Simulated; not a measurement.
# O4Ti2Fe2, BLYP: a self-consistent calculation at fixed positions

Program: an electronic-structure code (development build), plane waves with its own PAW datasets. The cell is a known structure type with other elements put in, at an estimated volume. It was generated, and needn't be a real material.

## Input

Lengths are in Å, energies in eV and positions fractional. Keys for the starting density, mixing and convergence are left out.

```yaml
crystal:
  lattice:
    - [3.08398723, 0.0, 0.0]
    - [-1.54199361, 2.67081493, 0.0]
    - [0.0, 0.0, 11.6337971]
  atoms:
    - { symbol: O, position: [0.3333, 0.6667, 0.0892] }
    - { symbol: O, position: [0.6666, 0.3333, 0.5892] }
    - { symbol: O, position: [0.3333, 0.6667, 0.4108] }
    - { symbol: O, position: [0.6667, 0.3334, 0.9108] }
    - { symbol: Ti, position: [0.3333, 0.6667, 0.25] }
    - { symbol: Ti, position: [0.6666, 0.3333, 0.75] }
    - { symbol: Fe, position: [0.0, 0.0, 0.0] }
    - { symbol: Fe, position: [0.0, 0.0, 0.5] }
kpoints:
  mp_grid: { grid: [7, 7, 2], shift: [0.0, 0.0, 0.0] }
magnetization:
  spin_polarized: false
scf:
  occupations: { method: gaussian, width: 0.0808 }
  lower_state_search: "off"
hamiltonian:
  pseudopotentials: { kind: paw }
  xc: blyp
basis:
  ecutwfc: 420
```

## Result

- Free energy: -16266.5168 eV per cell, -2033.3146 eV per atom (its zero depends on the PAW datasets)
- Energy extrapolated to zero smearing: -16266.5020 eV per cell
- Valence electrons: 80
- k-points at the start of the run: 50
- Spin: not polarised

Electrons near each atom are the smooth valence density's integral over a sphere (radii in Å: O 0.95, Ti 1.40, Fe 1.40). The spheres may overlap, only waves up to 11 Å⁻¹ are summed, and the values aren't ionic charges.

| Atom | Electrons |
|---|---|
| O 1 | 5.73 |
| O 2 | 5.73 |
| O 3 | 5.73 |
| O 4 | 5.73 |
| Ti 5 | 11.42 |
| Ti 6 | 11.42 |
| Fe 7 | 15.90 |
| Fe 8 | 15.90 |

Long-wave Fourier components of the smooth valence density, as its integral over the cell times exp(-iG·r), in electrons:

| h k l | d, Å | Re | Im |
|---|---|---|---|
| 0 0 2 | 5.817 | 18.1 | 0.00 |
| 0 0 4 | 2.908 | 25.7 | 0.00 |
| 0 1 0 | 2.671 | 6.42 | 0.00 |
| 1 0 0 | 2.671 | 6.41 | 0.00 |
| 1 -1 0 | 2.671 | 6.41 | 0.00 |
| 0 1 1 | 2.603 | 18.6 | 0.00 |
| 0 1 -1 | 2.603 | -18.6 | 0.00 |
| 1 0 1 | 2.603 | -18.5 | 0.00 |
| 1 0 -1 | 2.603 | 18.6 | 0.01 |
| 1 -1 1 | 2.603 | 18.5 | 0.01 |
| 1 -1 -1 | 2.603 | -18.6 | -0.01 |
| 0 1 2 | 2.427 | 22.7 | 0.00 |
| 0 1 -2 | 2.427 | 22.7 | 0.00 |
| 1 0 2 | 2.427 | 22.7 | 0.00 |

This state isn't known to be the ground state.
